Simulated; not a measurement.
# Cr6Tl2, a composed functional: a self-consistent calculation at fixed positions

Program: an electronic-structure code (development build), plane waves with its own PAW datasets. The cell is a known structure type with other elements put in, at an estimated volume. It was generated, and needn't be a real material.

## Input

Lengths are in Å, energies in eV and positions fractional. Keys for the starting density, mixing and convergence are left out.

```yaml
crystal:
  lattice:
    - [4.98533741, 0.0, 0.0]
    - [0.0, 4.98533741, 0.0]
    - [0.0, 0.0, 4.98533741]
  atoms:
    - { symbol: Cr, position: [0.25, 0.0, 0.5] }
    - { symbol: Cr, position: [0.5, 0.75, 0.0] }
    - { symbol: Cr, position: [0.75, 0.0, 0.5] }
    - { symbol: Cr, position: [0.5, 0.25, 0.0] }
    - { symbol: Cr, position: [0.0, 0.5, 0.75] }
    - { symbol: Cr, position: [0.0, 0.5, 0.25] }
    - { symbol: Tl, position: [0.0, 0.0, 0.0] }
    - { symbol: Tl, position: [0.5, 0.5, 0.5] }
kpoints:
  mp_grid: { grid: [4, 4, 4], shift: [0.0, 0.0, 0.0] }
magnetization:
  spin_polarized: false
scf:
  occupations: { method: cold, width: 0.0455 }
  lower_state_search: "off"
hamiltonian:
  pseudopotentials: { kind: paw }
  xc: { exchange: { pbe: 0.6, rpw86: 0.4 }, correlation: pbe }
basis:
  ecutwfc: 420
```

## Result

- Free energy: -43270.1512 eV per cell, -5408.7689 eV per atom (its zero depends on the PAW datasets)
- Energy extrapolated to zero smearing: -43270.1515 eV per cell
- Valence electrons: 110
- k-points at the start of the run: 10
- Spin: not polarised

Electrons near each atom are the smooth valence density's integral over a sphere (radii in Å: Cr 1.40, Tl 1.40). The spheres may overlap, only waves up to 11 Å⁻¹ are summed, and the values aren't ionic charges.

| Atom | Electrons |
|---|---|
| Cr 1 | 13.33 |
| Cr 2 | 13.33 |
| Cr 3 | 13.33 |
| Cr 4 | 13.33 |
| Cr 5 | 13.33 |
| Cr 6 | 13.33 |
| Tl 7 | 11.68 |
| Tl 8 | 11.68 |

Long-wave Fourier components of the smooth valence density, as its integral over the cell times exp(-iG·r), in electrons:

| h k l | d, Å | Re | Im |
|---|---|---|---|
| 0 1 1 | 3.525 | -4.57 | 0.00 |
| 0 1 -1 | 3.525 | -4.57 | 0.00 |
| 1 0 1 | 3.525 | -4.57 | 0.00 |
| 1 0 -1 | 3.525 | -4.57 | 0.00 |
| 1 1 0 | 3.525 | -4.57 | 0.00 |
| 1 -1 0 | 3.525 | -4.57 | 0.00 |
| 0 0 2 | 2.493 | 27.3 | 0.00 |
| 0 2 0 | 2.493 | 27.3 | 0.00 |
| 2 0 0 | 2.493 | 27.3 | 0.00 |
| 0 1 2 | 2.229 | 29.3 | 0.00 |
| 0 1 -2 | 2.229 | 29.3 | 0.00 |
| 0 2 1 | 2.229 | -29.3 | 0.00 |
| 0 2 -1 | 2.229 | -29.3 | 0.00 |
| 1 0 2 | 2.229 | -29.3 | 0.00 |

This state isn't known to be the ground state.
